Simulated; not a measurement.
# Ge2Al2Ba3, PBE: a self-consistent calculation at fixed positions

Program: an electronic-structure code (development build), plane waves with its own PAW datasets. The cell is a known structure type with other elements put in, then strained and with its atoms displaced. It was generated, and needn't be a real material.

## Input

Lengths are in Å, energies in eV and positions fractional. Keys for the starting density, mixing and convergence are left out.

```yaml
crystal:
  lattice:
    - [-0.009235, -0.013864, 5.192283]
    - [4.383468, -0.012422, -0.00779]
    - [2.16737, 10.171692, -2.627321]
  atoms:
    - { symbol: Ge, position: [0.393034, 0.626585, 0.70177] }
    - { symbol: Ge, position: [0.592571, 0.356474, 0.275704] }
    - { symbol: Al, position: [0.432805, 0.037768, 0.868757] }
    - { symbol: Al, position: [0.553466, 0.870764, 0.153488] }
    - { symbol: Ba, position: [0.037932, 0.54585, 0.973682] }
    - { symbol: Ba, position: [0.240127, 0.851675, 0.377835] }
    - { symbol: Ba, position: [0.798387, 0.227446, 0.647952] }
kpoints:
  mp_grid: { grid: [4, 4, 2], shift: [0.0, 0.0, 0.5] }
magnetization:
  spin_polarized: false
scf:
  occupations: { method: fermi_dirac }
  lower_state_search: "off"
hamiltonian:
  pseudopotentials: { kind: paw }
  xc: pbe
basis:
  ecutwfc: 420
```

## Result

- Free energy: -27515.7129 eV per cell, -3930.8161 eV per atom (its zero depends on the PAW datasets)
- Energy extrapolated to zero smearing: -27515.6525 eV per cell
- Valence electrons: 64
- k-points at the start of the run: 16
- Spin: not polarised

Electrons near each atom are the smooth valence density's integral over a sphere (radii in Å: Ge 1.40, Al 1.40, Ba 1.40). The spheres may overlap, only waves up to 11 Å⁻¹ are summed, and the values aren't ionic charges.

| Atom | Electrons |
|---|---|
| Ge 1 | 12.88 |
| Ge 2 | 12.96 |
| Al 3 | 1.91 |
| Al 4 | 2.03 |
| Ba 5 | 7.39 |
| Ba 6 | 7.40 |
| Ba 7 | 7.41 |

Long-wave Fourier components of the smooth valence density, as its integral over the cell times exp(-iG·r), in electrons:

| h k l | d, Å | Re | Im |
|---|---|---|---|
| 0 0 1 | 10.171 | -5.81 | 1.79 |
| 0 0 2 | 5.085 | -17.8 | -0.58 |
| 1 0 -1 | 5.037 | 1.70 | -3.02 |
| 1 0 0 | 5.024 | -14.2 | -2.88 |
| 0 1 0 | 4.290 | -14.2 | 0.39 |
| 0 1 1 | 4.280 | -11.6 | -1.98 |
| 1 0 -2 | 4.133 | 15.8 | -5.57 |
| 1 0 1 | 4.112 | 12.7 | 3.45 |
| 0 1 -1 | 3.691 | 6.56 | 3.26 |
| 0 1 2 | 3.672 | 7.46 | 7.44 |
| 0 0 3 | 3.390 | 22.3 | 3.48 |
| 1 -1 -1 | 3.355 | 21.7 | 0.78 |
| 1 1 0 | 3.344 | 22.6 | 0.60 |
| 1 0 -3 | 3.211 | 7.55 | -1.44 |

This state isn't known to be the ground state.
